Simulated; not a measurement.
# Li3Ga2SrSb2O6, r2SCAN: a self-consistent calculation at fixed positions

Program: an electronic-structure code (development build), plane waves with its own PAW datasets. The cell is a stack of two films. It was generated, and needn't be a real material.

## Input

Lengths are in Å, energies in eV and positions fractional. Keys for the starting density, mixing and convergence are left out.

```yaml
crystal:
  lattice:
    - [4.82122, -0.009261, -0.004863]
    - [2.396321, 7.550839, 0.059412]
    - [-0.006004, 0.049507, 6.086402]
  atoms:
    - { symbol: Li, position: [0.475415, 0.283745, 0.177336] }
    - { symbol: Li, position: [0.695055, 0.86931, 0.170213] }
    - { symbol: Li, position: [0.087235, 0.090023, 0.170893] }
    - { symbol: Ga, position: [0.862158, 0.497049, 0.163877] }
    - { symbol: Ga, position: [0.311757, 0.695357, 0.171242] }
    - { symbol: Sr, position: [0.572337, 0.611549, 0.692923] }
    - { symbol: Sb, position: [0.858768, 0.044748, 0.575501] }
    - { symbol: Sb, position: [0.306955, 0.163242, 0.808956] }
    - { symbol: O, position: [0.249126, 0.95001, 0.741935] }
    - { symbol: O, position: [0.887228, 0.79383, 0.499801] }
    - { symbol: O, position: [0.696184, 0.035072, 0.885851] }
    - { symbol: O, position: [0.286065, 0.428997, 0.861275] }
    - { symbol: O, position: [0.941154, 0.271484, 0.638154] }
    - { symbol: O, position: [0.497134, 0.163602, 0.500226] }
kpoints:
  mp_grid: { grid: [4, 3, 3], shift: [0.0, 0.0, 0.0] }
magnetization:
  spin_polarized: false
scf:
  occupations: { method: fermi_dirac, width: 0.0381 }
  lower_state_search: "off"
hamiltonian:
  pseudopotentials: { kind: paw }
  xc: r2scan
basis:
  ecutwfc: 500
```

## Result

- Free energy: -28158.3955 eV per cell, -2011.3140 eV per atom (its zero depends on the PAW datasets)
- Energy extrapolated to zero smearing: -28158.3814 eV per cell
- Valence electrons: 111
- k-points at the start of the run: 19
- Spin: not polarised

Electrons near each atom are the smooth valence density's integral over a sphere (radii in Å: Li 1.40, Ga 1.40, Sr 1.40, Sb 1.40, O 0.95). The spheres may overlap, only waves up to 11 Å⁻¹ are summed, and the values aren't ionic charges.

| Atom | Electrons |
|---|---|
| Li 1 | 2.71 |
| Li 2 | 2.76 |
| Li 3 | 2.71 |
| Ga 4 | 11.74 |
| Ga 5 | 11.77 |
| Sr 6 | 7.99 |
| Sb 7 | 14.10 |
| Sb 8 | 14.08 |
| O 9 | 5.84 |
| O 10 | 5.62 |
| O 11 | 5.82 |
| O 12 | 5.60 |
| O 13 | 5.76 |
| O 14 | 5.90 |

Long-wave Fourier components of the smooth valence density, as its integral over the cell times exp(-iG·r), in electrons:

| h k l | d, Å | Re | Im |
|---|---|---|---|
| 0 1 0 | 7.555 | 10.3 | -7.73 |
| 0 0 1 | 6.086 | -1.76 | 16.2 |
| 0 1 1 | 4.777 | 3.78 | 22.1 |
| 0 1 -1 | 4.702 | -33.8 | -17.9 |
| 1 0 0 | 4.598 | -0.10 | -0.42 |
| 1 1 0 | 4.588 | -0.16 | 0.15 |
| 0 2 0 | 3.777 | 6.20 | -20.8 |
| 1 0 -1 | 3.681 | -14.0 | -10.4 |
| 1 1 1 | 3.669 | -8.66 | -11.0 |
| 1 1 -1 | 3.658 | -7.23 | -1.68 |
| 1 0 1 | 3.657 | -1.86 | -20.2 |
| 1 -1 0 | 3.489 | 3.52 | 2.45 |
| 1 2 0 | 3.476 | 6.07 | 29.1 |
| 0 2 1 | 3.233 | 11.3 | 7.57 |

This state isn't known to be the ground state.
